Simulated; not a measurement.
# Au2Zr6, r2SCAN: a self-consistent calculation at fixed positions

Program: an electronic-structure code (development build), plane waves with its own PAW datasets. The cell is a known structure type with other elements put in, at an estimated volume. It was generated, and needn't be a real material.

## Input

Lengths are in Å, energies in eV and positions fractional. Keys for the starting density, mixing and convergence are left out.

```yaml
crystal:
  lattice:
    - [5.880552, 0.0, 0.0]
    - [-2.940276, 5.09271, 0.0]
    - [0.0, 0.0, 5.428089]
  atoms:
    - { symbol: Au, position: [0.3333, 0.6667, 0.25] }
    - { symbol: Au, position: [0.6666, 0.3333, 0.75] }
    - { symbol: Zr, position: [0.3333, 0.0, 0.0] }
    - { symbol: Zr, position: [0.3333, 0.3333, 0.5] }
    - { symbol: Zr, position: [0.0, 0.3333, 0.0] }
    - { symbol: Zr, position: [0.6667, 0.0, 0.5] }
    - { symbol: Zr, position: [0.6667, 0.6667, 0.0] }
    - { symbol: Zr, position: [0.0, 0.6667, 0.5] }
kpoints:
  mp_grid: { grid: [4, 4, 4], shift: [0.0, 0.0, 0.0] }
magnetization:
  spin_polarized: false
scf:
  occupations: { method: gaussian, width: 0.1749 }
  lower_state_search: "off"
hamiltonian:
  pseudopotentials: { kind: paw }
  xc: r2scan
basis:
  ecutwfc: 500
```

## Result

- Free energy: -51486.4786 eV per cell, -6435.8098 eV per atom (its zero depends on the PAW datasets)
- Energy extrapolated to zero smearing: -51486.4050 eV per cell
- Valence electrons: 110
- k-points at the start of the run: 24
- Spin: not polarised

Electrons near each atom are the smooth valence density's integral over a sphere (radii in Å: Au 1.40, Zr 1.40). The spheres may overlap, only waves up to 11 Å⁻¹ are summed, and the values aren't ionic charges.

| Atom | Electrons |
|---|---|
| Au 1 | 19.12 |
| Au 2 | 19.12 |
| Zr 3 | 10.39 |
| Zr 4 | 10.39 |
| Zr 5 | 10.39 |
| Zr 6 | 10.39 |
| Zr 7 | 10.39 |
| Zr 8 | 10.39 |

Long-wave Fourier components of the smooth valence density, as its integral over the cell times exp(-iG·r), in electrons:

| h k l | d, Å | Re | Im |
|---|---|---|---|
| 0 1 0 | 5.093 | -15.8 | 0.00 |
| 1 0 0 | 5.093 | -15.8 | -0.01 |
| 1 -1 0 | 5.093 | -15.8 | -0.01 |
| 0 1 1 | 3.714 | 23.7 | 0.00 |
| 0 1 -1 | 3.714 | -23.7 | 0.00 |
| 1 0 1 | 3.714 | -23.7 | -0.01 |
| 1 0 -1 | 3.714 | 23.7 | 0.01 |
| 1 -1 1 | 3.714 | 23.7 | 0.01 |
| 1 -1 -1 | 3.714 | -23.7 | -0.01 |
| 1 1 0 | 2.940 | 5.61 | 0.01 |
| 1 -2 0 | 2.940 | 5.61 | 0.01 |
| 2 -1 0 | 2.940 | 5.61 | 0.01 |
| 0 0 2 | 2.714 | 10.0 | 0.00 |
| 1 1 1 | 2.585 | -0.01 | -25.2 |

This state isn't known to be the ground state.
